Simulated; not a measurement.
# Sm3Mg3In2, PBE: a self-consistent calculation at fixed positions

Program: an electronic-structure code (development build), plane waves with its own PAW datasets. The cell is a crystal's, with a point defect. It was generated, and needn't be a real material.

## Input

Lengths are in Å, energies in eV and positions fractional. Keys for the starting density, mixing and convergence are left out.

```yaml
crystal:
  lattice:
    - [3.697798, 6.449486, 0.005305]
    - [-3.729821, 6.467975, 0.010311]
    - [-0.003092, 0.00557, 4.594312]
  atoms:
    - { symbol: Sm, position: [0.567937, 0.436062, 0.993714] }
    - { symbol: Sm, position: [0.427803, 0.002371, 0.990126] }
    - { symbol: Sm, position: [0.005946, 0.569723, 0.991607] }
    - { symbol: Mg, position: [0.241196, 0.762596, 0.492737] }
    - { symbol: Mg, position: [0.75914, 0.996835, 0.496138] }
    - { symbol: Mg, position: [0.000637, 0.237832, 0.501801] }
    - { symbol: In, position: [0.341066, 0.33136, 0.510421] }
    - { symbol: In, position: [0.665616, 0.666905, 0.512065] }
kpoints:
  mp_grid: { grid: [3, 3, 4], shift: [0.5, 0.5, 0.0] }
magnetization:
  spin_polarized: false
scf:
  occupations: { method: gaussian, width: 0.0104 }
  lower_state_search: "off"
hamiltonian:
  pseudopotentials: { kind: paw }
  xc: pbe
basis:
  ecutwfc: 420
```

## Result

- Free energy: -41686.9928 eV per cell, -5210.8741 eV per atom (its zero depends on the PAW datasets)
- Energy extrapolated to zero smearing: -41686.9915 eV per cell
- Valence electrons: 104
- k-points at the start of the run: 19
- Spin: not polarised

Electrons near each atom are the smooth valence density's integral over a sphere (radii in Å: Sm 1.40, Mg 1.40, In 1.40). The spheres may overlap, only waves up to 11 Å⁻¹ are summed, and the values aren't ionic charges.

| Atom | Electrons |
|---|---|
| Sm 1 | 13.70 |
| Sm 2 | 13.69 |
| Sm 3 | 13.69 |
| Mg 4 | 8.94 |
| Mg 5 | 8.94 |
| Mg 6 | 8.92 |
| In 7 | 11.70 |
| In 8 | 11.69 |

Long-wave Fourier components of the smooth valence density, as its integral over the cell times exp(-iG·r), in electrons:

| h k l | d, Å | Re | Im |
|---|---|---|---|
| 1 1 0 | 6.459 | -11.8 | 0.08 |
| 0 1 0 | 6.453 | -12.1 | 0.37 |
| 1 0 0 | 6.425 | -12.9 | -0.63 |
| 0 0 1 | 4.594 | -9.64 | 2.82 |
| 1 1 1 | 3.748 | -7.83 | -1.53 |
| 0 1 1 | 3.747 | -8.39 | -0.99 |
| 1 1 -1 | 3.740 | -8.57 | 1.77 |
| 0 1 -1 | 3.738 | -9.00 | 1.18 |
| 1 0 1 | 3.737 | -7.77 | -1.82 |
| 1 0 -1 | 3.737 | -7.52 | 0.22 |
| 1 2 0 | 3.733 | -1.35 | -2.14 |
| 2 1 0 | 3.717 | -0.68 | 2.23 |
| 1 -1 0 | 3.714 | -0.11 | -2.39 |
| 2 2 0 | 3.229 | 4.69 | -1.47 |

This state isn't known to be the ground state.
